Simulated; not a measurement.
# EuP2Mn2, PBE: a self-consistent calculation at fixed positions

Program: an electronic-structure code (development build), plane waves with its own PAW datasets. The cell is strained, with displaced atoms. It was generated, and needn't be a real material.

## Input

Lengths are in Å, energies in eV and positions fractional. Keys for the starting density, mixing and convergence are left out.

```yaml
crystal:
  lattice:
    - [2.129471, 3.664029, -0.000376]
    - [-2.114757, 3.655533, -0.000352]
    - [-4.0e-05, -0.000714, 7.171381]
  atoms:
    - { symbol: Eu, position: [0.014459, 0.988121, 0.018224] }
    - { symbol: P, position: [0.316657, 0.357038, 0.254348] }
    - { symbol: P, position: [0.649041, 0.696301, 0.737657] }
    - { symbol: Mn, position: [0.34925, 0.316562, 0.615847] }
    - { symbol: Mn, position: [0.602656, 0.704124, 0.388562] }
kpoints:
  mp_grid: { grid: [5, 5, 3], shift: [0.5, 0.0, 0.0] }
magnetization:
  spin_polarized: true
scf:
  occupations: { method: fermi_dirac, width: 0.0104 }
hamiltonian:
  pseudopotentials: { kind: paw }
  xc: pbe
basis:
  ecutwfc: 420
```

## Result

- Free energy: -18078.5256 eV per cell, -3615.7051 eV per atom (its zero depends on the PAW datasets)
- Energy extrapolated to zero smearing: -18078.5254 eV per cell
- Valence electrons: 57
- k-points at the start of the run: 38
- Spin: collinear
- Total spin moment of the cell: about 7.0 μB

Electrons near each atom are the smooth valence density's integral over a sphere (radii in Å: Eu 1.40, P 1.39, Mn 1.40). The spheres may overlap, only waves up to 11 Å⁻¹ are summed, and the values aren't ionic charges. The spin moments are the program's own, from other spheres that don't overlap.

| Atom | Electrons | Spin moment, μB |
|---|---|---|
| Eu 1 | 14.77 | 6.66 |
| P 2 | 4.56 | -0.03 |
| P 3 | 4.54 | -0.02 |
| Mn 4 | 14.07 | 3.76 |
| Mn 5 | 14.10 | -3.69 |

Long-wave Fourier components of the smooth valence density, as its integral over the cell times exp(-iG·r), in electrons:

| h k l | d, Å | Re | Im |
|---|---|---|---|
| 0 0 1 | 7.171 | -6.50 | -1.46 |
| 1 0 0 | 3.678 | -7.25 | -3.74 |
| 0 1 0 | 3.665 | 0.91 | 1.82 |
| 1 1 0 | 3.660 | -1.14 | -0.88 |
| 0 0 2 | 3.586 | 9.10 | -2.91 |
| 1 0 -1 | 3.273 | 15.6 | 0.77 |
| 1 0 1 | 3.272 | 28.1 | 0.33 |
| 0 1 -1 | 3.264 | 6.35 | 1.58 |
| 0 1 1 | 3.264 | 25.6 | -1.38 |
| 1 1 -1 | 3.260 | 26.5 | 3.33 |
| 1 1 1 | 3.260 | 8.30 | -1.91 |
| 1 0 -2 | 2.568 | 20.4 | 3.24 |
| 1 0 2 | 2.567 | -5.61 | -4.25 |
| 0 1 -2 | 2.563 | 25.2 | 1.68 |

This state isn't known to be the ground state.
